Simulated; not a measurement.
# AgLa, r2SCAN: a self-consistent calculation at fixed positions

Program: an electronic-structure code (development build), plane waves with its own PAW datasets. The cell is a known structure type with other elements put in, then strained and with its atoms displaced. It was generated, and needn't be a real material.

## Input

Lengths are in Å, energies in eV and positions fractional. Keys for the starting density, mixing and convergence are left out.

```yaml
crystal:
  lattice:
    - [3.783671, 0.00639, -0.0113]
    - [0.00639, 3.71765, 0.007861]
    - [-0.0113, 0.007861, 3.803934]
  atoms:
    - { symbol: Ag, position: [0.503907, 0.531045, 0.517239] }
    - { symbol: La, position: [0.007987, 0.966113, 0.996772] }
kpoints:
  mp_grid: { grid: [5, 5, 5], shift: [0.5, 0.5, 0.5] }
magnetization:
  spin_polarized: false
scf:
  occupations: { method: gaussian, width: 0.0122 }
  lower_state_search: "off"
hamiltonian:
  pseudopotentials: { kind: paw }
  xc: r2scan
basis:
  ecutwfc: 500
```

## Result

- Free energy: -13869.0438 eV per cell, -6934.5219 eV per atom (its zero depends on the PAW datasets)
- Energy extrapolated to zero smearing: -13869.0436 eV per cell
- Valence electrons: 30
- k-points at the start of the run: 63
- Spin: not polarised

Electrons near each atom are the smooth valence density's integral over a sphere (radii in Å: Ag 1.40, La 1.40). The spheres may overlap, only waves up to 11 Å⁻¹ are summed, and the values aren't ionic charges.

| Atom | Electrons |
|---|---|
| Ag 1 | 18.16 |
| La 2 | 8.20 |

Long-wave Fourier components of the smooth valence density, as its integral over the cell times exp(-iG·r), in electrons:

| h k l | d, Å | Re | Im |
|---|---|---|---|
| 0 0 1 | 3.804 | -9.00 | 1.70 |
| 1 0 0 | 3.784 | -9.10 | 0.08 |
| 0 1 0 | 3.718 | -8.95 | 3.97 |
| 1 0 -1 | 2.691 | 14.7 | 0.75 |
| 1 0 1 | 2.675 | 14.6 | -1.62 |
| 0 1 1 | 2.664 | 14.0 | -2.71 |
| 1 1 0 | 2.656 | 14.2 | -1.99 |
| 0 1 -1 | 2.653 | 14.4 | -0.40 |
| 1 -1 0 | 2.647 | 14.2 | 1.14 |
| 1 -1 -1 | 2.180 | -6.94 | -3.11 |
| 1 1 -1 | 2.179 | -7.19 | 1.31 |
| 1 1 1 | 2.177 | -6.76 | 3.34 |
| 1 -1 1 | 2.166 | -7.23 | -1.05 |
| 0 0 2 | 1.902 | 8.62 | -1.63 |

This state isn't known to be the ground state.
